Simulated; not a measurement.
# CoCuSr2O6, a composed functional: a self-consistent calculation at fixed positions

Program: an electronic-structure code (development build), plane waves with its own PAW datasets. The cell is a known structure type with other elements put in, at an estimated volume. It was generated, and needn't be a real material.

## Input

Lengths are in Å, energies in eV and positions fractional. Keys for the starting density, mixing and convergence are left out.

```yaml
crystal:
  lattice:
    - [0.0, 3.89578887, 3.89578887]
    - [3.89578887, 0.0, 3.89578887]
    - [3.89578887, 3.89578887, 0.0]
  atoms:
    - { symbol: Co, position: [0.0, 0.0, 0.0] }
    - { symbol: Cu, position: [0.5, 0.5, 0.5] }
    - { symbol: Sr, position: [0.25, 0.25, 0.25] }
    - { symbol: Sr, position: [0.75, 0.75, 0.75] }
    - { symbol: O, position: [0.75, 0.25, 0.25] }
    - { symbol: O, position: [0.25, 0.75, 0.25] }
    - { symbol: O, position: [0.25, 0.75, 0.75] }
    - { symbol: O, position: [0.75, 0.25, 0.75] }
    - { symbol: O, position: [0.25, 0.25, 0.75] }
    - { symbol: O, position: [0.75, 0.75, 0.25] }
kpoints:
  mp_grid: { grid: [4, 4, 4], shift: [0.0, 0.0, 0.0] }
magnetization:
  spin_polarized: false
scf:
  occupations: { method: cold, width: 0.0272 }
  lower_state_search: "off"
hamiltonian:
  pseudopotentials: { kind: paw }
  xc: { exchange: { slater: 0.44, b88: 0.56 }, correlation: pbe }
basis:
  ecutwfc: 420
```

## Result

- Free energy: -22008.2405 eV per cell, -2200.8241 eV per atom (its zero depends on the PAW datasets)
- Energy extrapolated to zero smearing: -22008.2413 eV per cell
- Valence electrons: 92
- k-points at the start of the run: 8
- Spin: not polarised

Electrons near each atom are the smooth valence density's integral over a sphere (radii in Å: Co 1.39, Cu 1.40, Sr 1.40, O 0.95). The spheres may overlap, only waves up to 11 Å⁻¹ are summed, and the values aren't ionic charges.

| Atom | Electrons |
|---|---|
| Co 1 | 17.45 |
| Cu 2 | 19.56 |
| Sr 3 | 8.04 |
| Sr 4 | 8.04 |
| O 5 | 5.55 |
| O 6 | 5.55 |
| O 7 | 5.55 |
| O 8 | 5.55 |
| O 9 | 5.55 |
| O 10 | 5.55 |

Long-wave Fourier components of the smooth valence density, as its integral over the cell times exp(-iG·r), in electrons:

| h k l | d, Å | Re | Im |
|---|---|---|---|
| 0 1 0 | 4.498 | -2.03 | 0.00 |
| 1 0 0 | 4.498 | -2.03 | 0.00 |
| 0 0 1 | 4.498 | -2.03 | 0.00 |
| 1 1 1 | 4.498 | -2.03 | 0.00 |
| 0 1 1 | 3.896 | 27.6 | 0.00 |
| 1 0 1 | 3.896 | 27.6 | 0.00 |
| 1 1 0 | 3.896 | 27.6 | 0.00 |
| 1 -1 0 | 2.755 | 25.5 | 0.00 |
| 0 1 -1 | 2.755 | 25.5 | 0.00 |
| 1 0 -1 | 2.755 | 25.5 | 0.00 |
| 1 1 2 | 2.755 | 25.5 | 0.00 |
| 1 2 1 | 2.755 | 25.5 | 0.00 |
| 2 1 1 | 2.755 | 25.5 | 0.00 |
| 1 -1 1 | 2.349 | -1.91 | 0.00 |

This state isn't known to be the ground state.
